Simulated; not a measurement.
# Ag8Nb4, r2SCAN: a self-consistent calculation at fixed positions

Program: an electronic-structure code (development build), plane waves with its own PAW datasets. The cell is a known structure type with other elements put in, at an estimated volume. It was generated, and needn't be a real material.

## Input

Lengths are in Å, energies in eV and positions fractional. Keys for the starting density, mixing and convergence are left out.

```yaml
crystal:
  lattice:
    - [0.0, 4.92012975, 4.92012975]
    - [4.92012975, 0.0, 4.92012975]
    - [4.92012975, 4.92012975, 0.0]
  atoms:
    - { symbol: Ag, position: [0.62596, 0.62596, 0.62596] }
    - { symbol: Ag, position: [0.12212, 0.62596, 0.62596] }
    - { symbol: Ag, position: [0.62596, 0.62596, 0.12212] }
    - { symbol: Ag, position: [0.62596, 0.12212, 0.62596] }
    - { symbol: Nb, position: [0.36083, 0.36083, 0.36083] }
    - { symbol: Nb, position: [0.91751, 0.36083, 0.36083] }
    - { symbol: Nb, position: [0.36083, 0.36083, 0.91751] }
    - { symbol: Nb, position: [0.36083, 0.91751, 0.36083] }
    - { symbol: Ag, position: [0.11142, 0.11142, 0.11142] }
    - { symbol: Ag, position: [0.66574, 0.11142, 0.11142] }
    - { symbol: Ag, position: [0.11142, 0.11142, 0.66574] }
    - { symbol: Ag, position: [0.11142, 0.66574, 0.11142] }
kpoints:
  mp_grid: { grid: [3, 3, 3], shift: [0.0, 0.0, 0.0] }
magnetization:
  spin_polarized: false
scf:
  occupations: { method: fermi_dirac }
  lower_state_search: "off"
hamiltonian:
  pseudopotentials: { kind: paw }
  xc: r2scan
basis:
  ecutwfc: 500
```

## Result

- Free energy: -79071.1317 eV per cell, -6589.2610 eV per atom (its zero depends on the PAW datasets)
- Energy extrapolated to zero smearing: -79070.9663 eV per cell
- Valence electrons: 204
- k-points at the start of the run: 4
- Spin: not polarised

Electrons near each atom are the smooth valence density's integral over a sphere (radii in Å: Ag 1.40, Nb 1.40). The spheres may overlap, only waves up to 11 Å⁻¹ are summed, and the values aren't ionic charges.

| Atom | Electrons |
|---|---|
| Ag 1 | 18.22 |
| Ag 2 | 18.22 |
| Ag 3 | 18.22 |
| Ag 4 | 18.22 |
| Nb 5 | 11.54 |
| Nb 6 | 11.54 |
| Nb 7 | 11.54 |
| Nb 8 | 11.54 |
| Ag 9 | 18.41 |
| Ag 10 | 18.41 |
| Ag 11 | 18.41 |
| Ag 12 | 18.41 |

Long-wave Fourier components of the smooth valence density, as its integral over the cell times exp(-iG·r), in electrons:

| h k l | d, Å | Re | Im |
|---|---|---|---|
| 0 0 1 | 5.681 | -4.57 | -13.0 |
| 0 1 0 | 5.681 | -4.57 | -13.0 |
| 1 0 0 | 5.681 | -4.57 | -13.0 |
| 1 1 1 | 5.681 | -4.57 | 13.0 |
| 0 1 1 | 4.920 | 3.06 | 0.00 |
| 1 0 1 | 4.920 | 3.06 | 0.00 |
| 1 1 0 | 4.920 | 3.06 | 0.00 |
| 0 1 -1 | 3.479 | 2.61 | 0.00 |
| 1 0 -1 | 3.479 | 2.61 | 0.00 |
| 1 1 2 | 3.479 | 2.61 | 0.00 |
| 1 2 1 | 3.479 | 2.61 | 0.00 |
| 1 -1 0 | 3.479 | 2.61 | 0.00 |
| 2 1 1 | 3.479 | 2.61 | 0.00 |
| 0 1 2 | 2.967 | 12.4 | -7.91 |

This state isn't known to be the ground state.
